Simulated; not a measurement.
# Ba2CuClN2, PBE with spin-orbit coupling: a self-consistent calculation at fixed positions

Program: an electronic-structure code (development build), plane waves with its own PAW datasets. The cell is a known structure type with other elements put in, then strained and with its atoms displaced. It was generated, and needn't be a real material.

## Input

Lengths are in Å, energies in eV and positions fractional. Keys for the starting density, mixing and convergence are left out.

```yaml
crystal:
  lattice:
    - [2.119274, 4.04159, -0.141829]
    - [-2.074769, 4.015895, -0.245382]
    - [0.216444, -3.185124, 9.596886]
  atoms:
    - { symbol: Ba, position: [0.258476, 0.256379, 0.771617] }
    - { symbol: Ba, position: [0.754887, 0.737591, 0.237369] }
    - { symbol: Cu, position: [0.503346, 0.498958, 0.495727], spin: 1, spin_axis: [0.0214, -0.31492, 0.94888] }
    - { symbol: Cl, position: [0.005276, 0.999696, 0.008085] }
    - { symbol: "N", position: [0.43464, 0.435425, 0.31101] }
    - { symbol: "N", position: [0.560381, 0.556226, 0.681436] }
kpoints:
  mp_grid: { grid: [5, 5, 2], shift: [0.0, 0.0, 0.0] }
magnetization:
  noncollinear: true
  spin_orbit: true
scf:
  occupations: { method: fermi_dirac }
hamiltonian:
  pseudopotentials: { kind: paw_fr }
  xc: pbe
basis:
  ecutwfc: 420
```

## Result

- Free energy: -20385.5508 eV per cell, -3397.5918 eV per atom (its zero depends on the PAW datasets)
- Energy extrapolated to zero smearing: -20385.5263 eV per cell
- Valence electrons: 56
- k-points at the start of the run: 50
- Spin: spinor wavefunctions
- Total spin moment of the cell: about (0.0, 0.0, 1.9) μB

Electrons near each atom are the smooth valence density's integral over a sphere (radii in Å: Ba 1.40, Cu 1.40, Cl 1.28, N 1.02). The spheres may overlap, only waves up to 11 Å⁻¹ are summed, and the values aren't ionic charges. The spin moments are the program's own, under a smooth weight round each atom that overlaps its neighbours', so an atom can show some of a neighbour's spin and they needn't add up to the total.

| Atom | Electrons | Spin moment (x, y, z), μB |
|---|---|---|
| Ba 1 | 7.39 | 0.00, 0.00, 0.04 |
| Ba 2 | 7.41 | 0.00, 0.00, 0.05 |
| Cu 3 | 19.39 | 0.01, 0.01, 0.48 |
| Cl 4 | 6.23 | 0.00, 0.00, 0.01 |
| N 5 | 4.78 | 0.01, 0.01, 0.60 |
| N 6 | 4.75 | 0.01, 0.01, 0.59 |

Long-wave Fourier components of the smooth valence density, as its integral over the cell times exp(-iG·r), in electrons:

| h k l | d, Å | Re | Im |
|---|---|---|---|
| 0 0 1 | 9.424 | -13.8 | -0.98 |
| 0 0 2 | 4.712 | 3.97 | 0.72 |
| 1 1 -1 | 4.030 | -19.4 | 0.61 |
| 1 1 0 | 3.762 | 16.5 | 0.09 |
| 1 0 0 | 3.704 | -18.7 | 0.07 |
| 0 1 -1 | 3.653 | 16.4 | -0.51 |
| 1 1 -2 | 3.651 | 29.5 | -0.44 |
| 0 1 0 | 3.618 | -19.1 | -0.29 |
| 1 0 -1 | 3.616 | 16.5 | -0.59 |
| 1 0 1 | 3.301 | 27.1 | -0.81 |
| 0 1 -2 | 3.227 | -9.39 | 0.95 |
| 0 1 1 | 3.157 | 26.1 | 0.24 |
| 0 0 3 | 3.141 | -6.72 | -1.07 |
| 1 1 1 | 3.127 | -9.64 | -0.23 |

This state isn't known to be the ground state.
